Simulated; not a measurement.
# Tm4S6, r2SCAN: a self-consistent calculation at fixed positions

Program: an electronic-structure code (development build), plane waves with its own PAW datasets. The cell is strained, with displaced atoms. It was generated, and needn't be a real material.

## Input

Lengths are in Å, energies in eV and positions fractional. Keys for the starting density, mixing and convergence are left out.

```yaml
crystal:
  lattice:
    - [6.834635, -0.010426, -0.012336]
    - [-3.431407, 1.854225, 6.093173]
    - [-3.408289, -5.966924, 0.142797]
  atoms:
    - { symbol: Tm, position: [0.673586, 0.059623, 0.350208] }
    - { symbol: Tm, position: [0.249178, 0.445483, 0.108366] }
    - { symbol: Tm, position: [0.323876, 0.963653, 0.66071] }
    - { symbol: Tm, position: [0.779654, 0.573161, 0.896854] }
    - { symbol: S, position: [0.781906, 0.737561, 0.235986] }
    - { symbol: S, position: [0.204669, 0.770024, 0.924856] }
    - { symbol: S, position: [0.467016, 0.729203, 0.564507] }
    - { symbol: S, position: [0.202871, 0.248355, 0.764323] }
    - { symbol: S, position: [0.793371, 0.246665, 0.043561] }
    - { symbol: S, position: [0.504832, 0.232741, 0.416038] }
kpoints:
  mp_grid: { grid: [4, 3, 3], shift: [0.0, 0.0, 0.5] }
magnetization:
  spin_polarized: false
scf:
  occupations: { method: fermi_dirac }
  lower_state_search: standard
hamiltonian:
  pseudopotentials: { kind: paw }
  xc: r2scan
basis:
  ecutwfc: 500
```

## Result

- Free energy: -57140.2954 eV per cell, -5714.0295 eV per atom (its zero depends on the PAW datasets)
- Energy extrapolated to zero smearing: -57139.6642 eV per cell
- Valence electrons: 128
- k-points at the start of the run: 19
- Spin: not polarised

Electrons near each atom are the smooth valence density's integral over a sphere (radii in Å: Tm 1.40, S 1.32). The spheres may overlap, only waves up to 11 Å⁻¹ are summed, and the values aren't ionic charges.

| Atom | Electrons |
|---|---|
| Tm 1 | 20.95 |
| Tm 2 | 20.81 |
| Tm 3 | 20.87 |
| Tm 4 | 20.86 |
| S 5 | 5.29 |
| S 6 | 5.56 |
| S 7 | 5.32 |
| S 8 | 5.31 |
| S 9 | 5.54 |
| S 10 | 5.50 |

Long-wave Fourier components of the smooth valence density, as the integral over the cell of the density times exp(-iG·r), in electrons:

| h k l | d, Å | Re | Im |
|---|---|---|---|
| 0 1 0 | 6.128 | 1.66 | -0.70 |
| 0 0 1 | 5.754 | 10.3 | 0.64 |
| 1 -1 0 | 5.619 | -16.7 | -3.11 |
| 1 0 -1 | 5.595 | 6.20 | -3.00 |
| 1 -1 -1 | 5.039 | -22.2 | -0.76 |
| 1 0 0 | 5.034 | -18.3 | -1.15 |
| 0 1 -1 | 4.903 | -30.8 | 0.44 |
| 0 1 1 | 3.725 | -58.9 | 5.10 |
| 1 -2 0 | 3.600 | -50.3 | -6.56 |
| 1 1 -1 | 3.586 | -55.0 | 3.13 |
| 1 -1 1 | 3.443 | 52.5 | -0.64 |
| 1 0 -2 | 3.433 | 57.8 | 1.23 |
| 2 -1 -1 | 3.417 | 50.8 | 0.60 |
| 1 -2 -1 | 3.161 | 2.11 | 1.41 |

This state isn't known to be the ground state. Spin polarisation was switched off, and a magnetic state may lie much lower.
